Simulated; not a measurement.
# Au4In6Rb, r2SCAN: a self-consistent calculation at fixed positions

Program: an electronic-structure code (development build), plane waves with its own PAW datasets. The cell is strained, with displaced atoms. It was generated, and needn't be a real material.

## Input

Lengths are in Å, energies in eV and positions fractional. Keys for the starting density, mixing and convergence are left out.

```yaml
crystal:
  lattice:
    - [8.259728, 0.211003, 0.01739]
    - [-3.94713, 7.038468, 0.287762]
    - [0.009656, 0.19007, 4.425777]
  atoms:
    - { symbol: Au, position: [0.318243, 0.68838, 0.016518] }
    - { symbol: Au, position: [0.770329, 0.199043, 0.528233] }
    - { symbol: Au, position: [0.412982, 0.254001, 0.476735] }
    - { symbol: Au, position: [0.782446, 0.598892, 0.510687] }
    - { symbol: In, position: [0.184747, 0.765649, 0.471612] }
    - { symbol: In, position: [0.598639, 0.755217, 0.49557] }
    - { symbol: In, position: [0.19865, 0.383882, 0.470242] }
    - { symbol: In, position: [0.518602, 0.440766, 0.045307] }
    - { symbol: In, position: [0.89726, 0.441435, 0.998062] }
    - { symbol: In, position: [0.538414, 0.091061, 0.932054] }
    - { symbol: Rb, position: [0.989534, 0.057789, 0.960848] }
kpoints:
  mp_grid: { grid: [3, 3, 4], shift: [0.5, 0.0, 0.0] }
magnetization:
  spin_polarized: false
scf:
  occupations: { method: fermi_dirac, width: 0.0377 }
  lower_state_search: "off"
hamiltonian:
  pseudopotentials: { kind: paw }
  xc: r2scan
basis:
  ecutwfc: 500
```

## Result

- Free energy: -89601.9898 eV per cell, -8145.6354 eV per atom (its zero depends on the PAW datasets)
- Energy extrapolated to zero smearing: -89601.9798 eV per cell
- Valence electrons: 163
- k-points at the start of the run: 19
- Spin: not polarised

Electrons near each atom are the smooth valence density's integral over a sphere (radii in Å: Au 1.40, In 1.40, Rb 1.40). The spheres may overlap, only waves up to 11 Å⁻¹ are summed, and the values aren't ionic charges.

| Atom | Electrons |
|---|---|
| Au 1 | 17.96 |
| Au 2 | 18.00 |
| Au 3 | 18.23 |
| Au 4 | 18.02 |
| In 5 | 11.47 |
| In 6 | 11.57 |
| In 7 | 11.61 |
| In 8 | 11.83 |
| In 9 | 11.47 |
| In 10 | 11.60 |
| Rb 11 | 7.53 |

Long-wave Fourier components of the smooth valence density, as its integral over the cell times exp(-iG·r), in electrons:

| h k l | d, Å | Re | Im |
|---|---|---|---|
| 1 0 0 | 7.302 | -23.4 | 6.14 |
| 0 1 0 | 7.118 | -27.4 | -9.58 |
| 1 -1 0 | 6.987 | -15.1 | -4.86 |
| 0 0 1 | 4.414 | -24.9 | -1.02 |
| 1 1 0 | 4.207 | 9.12 | 4.62 |
| 2 -1 0 | 4.126 | 0.96 | 4.87 |
| 1 -2 0 | 4.026 | -1.66 | 11.9 |
| 0 1 1 | 3.901 | 6.32 | 15.5 |
| 1 0 1 | 3.853 | -11.3 | -10.6 |
| 1 -1 -1 | 3.802 | -14.7 | 16.1 |
| 1 0 -1 | 3.706 | 7.46 | -14.6 |
| 1 -1 1 | 3.665 | -15.2 | 3.91 |
| 2 0 0 | 3.651 | -14.7 | 14.3 |
| 0 1 -1 | 3.617 | -0.71 | -1.17 |

This state isn't known to be the ground state.
